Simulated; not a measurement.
# La2O2I2, r2SCAN: a self-consistent calculation at fixed positions

Program: an electronic-structure code (development build), plane waves with its own PAW datasets. The cell is strained, with displaced atoms. It was generated, and needn't be a real material.

## Input

Lengths are in Å, energies in eV and positions fractional. Keys for the starting density, mixing and convergence are left out.

```yaml
crystal:
  lattice:
    - [4.105547, 0.081527, -0.028114]
    - [0.081527, 4.216807, 0.064942]
    - [-0.061913, 0.143016, 9.002818]
  atoms:
    - { symbol: La, position: [0.010338, 0.477677, 0.130752] }
    - { symbol: La, position: [0.524152, 0.04249, 0.861739] }
    - { symbol: O, position: [0.029495, 0.993997, 0.010811] }
    - { symbol: O, position: [0.541389, 0.521967, 0.984737] }
    - { symbol: I, position: [0.034272, 0.519572, 0.659769] }
    - { symbol: I, position: [0.47236, 0.996348, 0.335854] }
kpoints:
  mp_grid: { grid: [5, 4, 2], shift: [0.5, 0.0, 0.5] }
magnetization:
  spin_polarized: false
scf:
  occupations: { method: fermi_dirac }
  lower_state_search: "off"
hamiltonian:
  pseudopotentials: { kind: paw }
  xc: r2scan
basis:
  ecutwfc: 500
```

## Result

- Free energy: -28735.4288 eV per cell, -4789.2381 eV per atom (its zero depends on the PAW datasets)
- Energy extrapolated to zero smearing: -28735.4288 eV per cell
- Valence electrons: 68
- k-points at the start of the run: 20
- Spin: not polarised

Electrons near each atom are the smooth valence density's integral over a sphere (radii in Å: La 1.40, O 0.95, I 1.40). The spheres may overlap, only waves up to 11 Å⁻¹ are summed, and the values aren't ionic charges.

| Atom | Electrons |
|---|---|
| La 1 | 8.22 |
| La 2 | 8.19 |
| O 3 | 5.72 |
| O 4 | 5.73 |
| I 5 | 15.17 |
| I 6 | 15.17 |

Long-wave Fourier components of the smooth valence density, as the integral over the cell of the density times exp(-iG·r), in electrons:

| h k l | d, Å | Re | Im |
|---|---|---|---|
| 0 0 1 | 8.999 | 7.66 | 0.22 |
| 0 0 2 | 4.499 | -2.63 | -0.09 |
| 0 1 0 | 4.213 | -0.02 | 0.28 |
| 1 0 0 | 4.103 | 0.05 | -3.99 |
| 0 1 1 | 3.863 | -0.52 | -14.9 |
| 0 1 -1 | 3.770 | 0.53 | 11.8 |
| 1 0 -1 | 3.754 | 0.82 | -8.02 |
| 1 0 1 | 3.713 | -0.59 | 14.2 |
| 0 1 2 | 3.125 | 0.53 | 25.9 |
| 1 0 -2 | 3.054 | 2.70 | 29.8 |
| 0 1 -2 | 3.028 | -2.13 | -24.2 |
| 1 0 2 | 3.010 | -0.62 | -25.2 |
| 0 0 3 | 3.000 | 22.4 | 0.73 |
| 1 1 0 | 2.999 | -18.3 | 0.25 |

This state isn't known to be the ground state.
